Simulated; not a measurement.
# Nb2O4Na2, RPBE: a self-consistent calculation at fixed positions

Program: an electronic-structure code (development build), plane waves with its own PAW datasets. The cell is strained, with displaced atoms. It was generated, and needn't be a real material.

## Input

Lengths are in Å, energies in eV and positions fractional. Keys for the starting density, mixing and convergence are left out.

```yaml
crystal:
  lattice:
    - [2.850857, -0.037245, 0.026818]
    - [-1.457684, 2.527894, -0.049391]
    - [0.105703, -0.163762, 11.231544]
  atoms:
    - { symbol: Nb, position: [0.696094, 0.333871, 0.255298] }
    - { symbol: Nb, position: [0.334154, 0.663103, 0.753305] }
    - { symbol: O, position: [0.333485, 0.648551, 0.150309] }
    - { symbol: O, position: [0.64939, 0.329658, 0.633785] }
    - { symbol: O, position: [0.333447, 0.64594, 0.350646] }
    - { symbol: O, position: [0.665173, 0.346686, 0.858903] }
    - { symbol: Na, position: [0.992945, 0.963896, 0.001061] }
    - { symbol: Na, position: [0.977936, 0.002947, 0.496606] }
kpoints:
  mp_grid: { grid: [7, 7, 2], shift: [0.0, 0.5, 0.5] }
magnetization:
  spin_polarized: false
scf:
  occupations: { method: fermi_dirac, width: 0.0305 }
  lower_state_search: "off"
hamiltonian:
  pseudopotentials: { kind: paw }
  xc: rpbe
basis:
  ecutwfc: 420
```

## Result

- Free energy: -14378.4107 eV per cell, -1797.3013 eV per atom (its zero depends on the PAW datasets)
- Energy extrapolated to zero smearing: -14378.4107 eV per cell
- Valence electrons: 68
- k-points at the start of the run: 49
- Spin: not polarised

Electrons near each atom are the smooth valence density's integral over a sphere (radii in Å: Nb 1.40, O 0.95, Na 1.40). The spheres may overlap, only waves up to 11 Å⁻¹ are summed, and the values aren't ionic charges.

| Atom | Electrons |
|---|---|
| Nb 1 | 12.66 |
| Nb 2 | 12.14 |
| O 3 | 5.88 |
| O 4 | 5.79 |
| O 5 | 5.97 |
| O 6 | 5.88 |
| Na 7 | 8.63 |
| Na 8 | 8.69 |

Long-wave Fourier components of the smooth valence density, as the integral over the cell of the density times exp(-iG·r), in electrons:

| h k l | d, Å | Re | Im |
|---|---|---|---|
| 0 0 1 | 11.227 | -0.40 | -0.83 |
| 0 0 2 | 5.613 | -10.2 | 1.26 |
| 0 0 3 | 3.742 | -0.08 | 1.49 |
| 0 0 4 | 2.807 | 10.4 | -1.69 |
| 0 1 0 | 2.508 | -2.20 | 0.81 |
| 1 -1 0 | 2.505 | -0.27 | 0.56 |
| 0 1 -1 | 2.462 | -1.11 | 1.54 |
| 1 -1 1 | 2.461 | 2.48 | -1.00 |
| 1 0 0 | 2.451 | -0.28 | 1.29 |
| 0 1 1 | 2.433 | 0.65 | 2.42 |
| 1 -1 -1 | 2.430 | -2.32 | -2.49 |
| 1 0 1 | 2.396 | -0.49 | -1.86 |
| 1 0 -1 | 2.394 | 1.17 | 0.33 |
| 0 1 -2 | 2.314 | 18.4 | 0.90 |

This state isn't known to be the ground state.
